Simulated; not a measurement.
# NiCa2N2, PBEsol: a self-consistent calculation at fixed positions

Program: an electronic-structure code (development build), plane waves with its own PAW datasets. The cell is strained, with displaced atoms. It was generated, and needn't be a real material.

## Input

Lengths are in Å, energies in eV and positions fractional. Keys for the starting density, mixing and convergence are left out.

```yaml
crystal:
  lattice:
    - [-0.005142, 3.650204, 0.069861]
    - [3.523315, -0.005142, -0.0121]
    - [1.77974, 1.703282, -6.143195]
  atoms:
    - { symbol: Ni, position: [0.021415, 0.993824, 0.00955] }
    - { symbol: Ca, position: [0.372021, 0.330597, 0.30458] }
    - { symbol: Ca, position: [0.655699, 0.665183, 0.695072] }
    - { symbol: "N", position: [0.16573, 0.138249, 0.711529] }
    - { symbol: "N", position: [0.856769, 0.897302, 0.28041] }
kpoints:
  mp_grid: { grid: [5, 5, 3], shift: [0.5, 0.5, 0.5] }
magnetization:
  spin_polarized: false
scf:
  occupations: { method: fermi_dirac, width: 0.0142 }
  lower_state_search: "off"
hamiltonian:
  pseudopotentials: { kind: paw }
  xc: pbesol
basis:
  ecutwfc: 420
```

## Result

- Free energy: -10152.5707 eV per cell, -2030.5141 eV per atom (its zero depends on the PAW datasets)
- Energy extrapolated to zero smearing: -10152.5690 eV per cell
- Valence electrons: 48
- k-points at the start of the run: 38
- Spin: not polarised

Electrons near each atom are the smooth valence density's integral over a sphere (radii in Å: Ni 1.38, Ca 1.40, N 1.02). The spheres may overlap, only waves up to 11 Å⁻¹ are summed, and the values aren't ionic charges.

| Atom | Electrons |
|---|---|
| Ni 1 | 18.44 |
| Ca 2 | 8.61 |
| Ca 3 | 8.58 |
| N 4 | 4.73 |
| N 5 | 4.88 |

Long-wave Fourier components of the smooth valence density, as its integral over the cell times exp(-iG·r), in electrons:

| h k l | d, Å | Re | Im |
|---|---|---|---|
| 0 0 1 | 6.169 | 8.97 | -1.04 |
| 1 0 0 | 3.536 | 10.8 | -1.58 |
| 1 0 1 | 3.462 | 12.9 | -2.46 |
| 0 1 1 | 3.394 | 10.1 | -0.74 |
| 0 1 0 | 3.382 | 13.6 | -0.15 |
| 0 0 2 | 3.084 | -1.70 | -2.02 |
| 1 0 -1 | 2.783 | 17.0 | -1.28 |
| 0 1 2 | 2.684 | 16.5 | -0.54 |
| 1 0 2 | 2.678 | 17.0 | -3.98 |
| 0 1 -1 | 2.667 | 17.6 | 2.09 |
| 1 -1 0 | 2.538 | 27.2 | -2.82 |
| 1 1 1 | 2.531 | 27.4 | -3.51 |
| 1 -1 -1 | 2.373 | 7.75 | -1.19 |
| 1 1 0 | 2.360 | 7.57 | -0.69 |

This state isn't known to be the ground state.
